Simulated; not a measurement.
# Sr6Ga2N6, a composed functional: a self-consistent calculation at fixed positions

Program: an electronic-structure code (development build), plane waves with its own PAW datasets. The cell is a slab in vacuum. It was generated, and needn't be a real material.

## Input

Lengths are in Å, energies in eV and positions fractional. Keys for the starting density, mixing and convergence are left out.

```yaml
crystal:
  lattice:
    - [5.419698, 0.0, 0.0]
    - [0.095227, -7.528736, 0.0]
    - [0.0, 0.0, 13.647539]
  atoms:
    - { symbol: Sr, position: [0.766894, 0.130699, 0.222889] }
    - { symbol: Sr, position: [0.271563, 0.79406, 0.254745] }
    - { symbol: Sr, position: [0.768423, 0.594794, 0.124912] }
    - { symbol: Sr, position: [0.290766, 0.176428, 0.437079] }
    - { symbol: Sr, position: [0.781807, 0.524348, 0.391767] }
    - { symbol: Sr, position: [0.254728, 0.230288, 0.05765] }
    - { symbol: Ga, position: [0.78292, 0.927327, 0.403338] }
    - { symbol: Ga, position: [0.287489, 0.413075, 0.25118] }
    - { symbol: "N", position: [0.767894, 0.788918, 0.279547] }
    - { symbol: "N", position: [0.278179, 0.549219, 0.129453] }
    - { symbol: "N", position: [0.786186, 0.151214, 0.418988] }
    - { symbol: "N", position: [0.289136, 0.514289, 0.376321] }
    - { symbol: "N", position: [0.757476, 0.263892, 0.043421] }
    - { symbol: "N", position: [0.243367, 0.154863, 0.230464] }
kpoints:
  mp_grid: { grid: [4, 3, 1], shift: [0.0, 0.5, 0.0] }
magnetization:
  spin_polarized: false
scf:
  occupations: { method: gaussian, width: 0.0307 }
  lower_state_search: "off"
hamiltonian:
  pseudopotentials: { kind: paw }
  xc: { exchange: { b88: 0.2, rpw86: 0.8 }, correlation: pbe }
basis:
  ecutwfc: 420
```

## Result

- Free energy: -31410.6533 eV per cell, -2243.6181 eV per atom (its zero depends on the PAW datasets)
- Energy extrapolated to zero smearing: -31410.6497 eV per cell
- Valence electrons: 116
- k-points at the start of the run: 7
- Spin: not polarised

Electrons near each atom are the smooth valence density's integral over a sphere (radii in Å: Sr 1.40, Ga 1.40, N 1.02). The spheres may overlap, only waves up to 11 Å⁻¹ are summed, and the values aren't ionic charges.

| Atom | Electrons |
|---|---|
| Sr 1 | 8.14 |
| Sr 2 | 8.14 |
| Sr 3 | 8.06 |
| Sr 4 | 8.05 |
| Sr 5 | 8.07 |
| Sr 6 | 8.12 |
| Ga 7 | 12.86 |
| Ga 8 | 12.85 |
| N 9 | 4.74 |
| N 10 | 4.71 |
| N 11 | 4.86 |
| N 12 | 4.73 |
| N 13 | 4.46 |
| N 14 | 4.75 |

Long-wave Fourier components of the smooth valence density, as the integral over the cell of the density times exp(-iG·r), in electrons:

| h k l | d, Å | Re | Im |
|---|---|---|---|
| 0 0 1 | 13.648 | -9.63 | -79.3 |
| 0 1 0 | 7.529 | -5.21 | -15.3 |
| 0 0 2 | 6.824 | -12.8 | 11.6 |
| 0 1 1 | 6.592 | -15.3 | -0.17 |
| 0 1 -1 | 6.592 | -7.11 | -12.2 |
| 1 0 0 | 5.419 | -0.28 | 0.31 |
| 0 1 2 | 5.056 | 0.66 | -0.28 |
| 0 1 -2 | 5.056 | 9.96 | -21.1 |
| 1 0 1 | 5.037 | -5.10 | -8.00 |
| 1 0 -1 | 5.037 | 2.49 | -9.92 |
| 0 0 3 | 4.549 | 2.33 | -16.1 |
| 1 1 0 | 4.425 | -9.47 | 17.1 |
| 1 -1 0 | 4.372 | 18.0 | 12.8 |
| 1 0 2 | 4.244 | -8.22 | 14.5 |

This state isn't known to be the ground state.
